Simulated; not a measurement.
# Zn3PbCs, PBE: a self-consistent calculation at fixed positions

Program: an electronic-structure code (development build), plane waves with its own PAW datasets. The cell is a known structure type with other elements put in, at an estimated volume. It was generated, and needn't be a real material.

## Input

Lengths are in Å, energies in eV and positions fractional. Keys for the starting density, mixing and convergence are left out.

```yaml
crystal:
  lattice:
    - [5.297019, 0.0, 0.0]
    - [0.0, 5.297019, 0.0]
    - [0.0, 0.0, 5.297019]
  atoms:
    - { symbol: Zn, position: [0.0, 0.5, 0.5] }
    - { symbol: Zn, position: [0.5, 0.0, 0.5] }
    - { symbol: Zn, position: [0.5, 0.5, 0.0] }
    - { symbol: Pb, position: [0.5, 0.5, 0.5] }
    - { symbol: Cs, position: [0.0, 0.0, 0.0] }
kpoints:
  mp_grid: { grid: [4, 4, 4], shift: [0.5, 0.5, 0.5] }
magnetization:
  spin_polarized: false
scf:
  occupations: { method: fermi_dirac }
  lower_state_search: "off"
hamiltonian:
  pseudopotentials: { kind: paw }
  xc: pbe
basis:
  ecutwfc: 420
```

## Result

- Free energy: -27532.0298 eV per cell, -5506.4060 eV per atom (its zero depends on the PAW datasets)
- Energy extrapolated to zero smearing: -27531.9496 eV per cell
- Valence electrons: 59
- k-points at the start of the run: 4
- Spin: not polarised

Electrons near each atom are the smooth valence density's integral over a sphere (radii in Å: Zn 1.40, Pb 1.40, Cs 1.40). The spheres may overlap, only waves up to 11 Å⁻¹ are summed, and the values aren't ionic charges.

| Atom | Electrons |
|---|---|
| Zn 1 | 11.15 |
| Zn 2 | 11.15 |
| Zn 3 | 11.15 |
| Pb 4 | 12.35 |
| Cs 5 | 6.77 |

Long-wave Fourier components of the smooth valence density, as its integral over the cell times exp(-iG·r), in electrons:

| h k l | d, Å | Re | Im |
|---|---|---|---|
| 0 0 1 | 5.297 | -15.7 | 0.00 |
| 0 1 0 | 5.297 | -15.7 | 0.00 |
| 1 0 0 | 5.297 | -15.7 | 0.00 |
| 0 1 1 | 3.746 | 4.08 | 0.00 |
| 0 1 -1 | 3.746 | 4.08 | 0.00 |
| 1 0 1 | 3.746 | 4.08 | 0.00 |
| 1 0 -1 | 3.746 | 4.08 | 0.00 |
| 1 1 0 | 3.746 | 4.08 | 0.00 |
| 1 -1 0 | 3.746 | 4.08 | 0.00 |
| 1 1 1 | 3.058 | 21.0 | 0.00 |
| 1 1 -1 | 3.058 | 21.0 | 0.00 |
| 1 -1 1 | 3.058 | 21.0 | 0.00 |
| 1 -1 -1 | 3.058 | 21.0 | 0.00 |
| 0 0 2 | 2.648 | 32.1 | 0.00 |

This state isn't known to be the ground state.
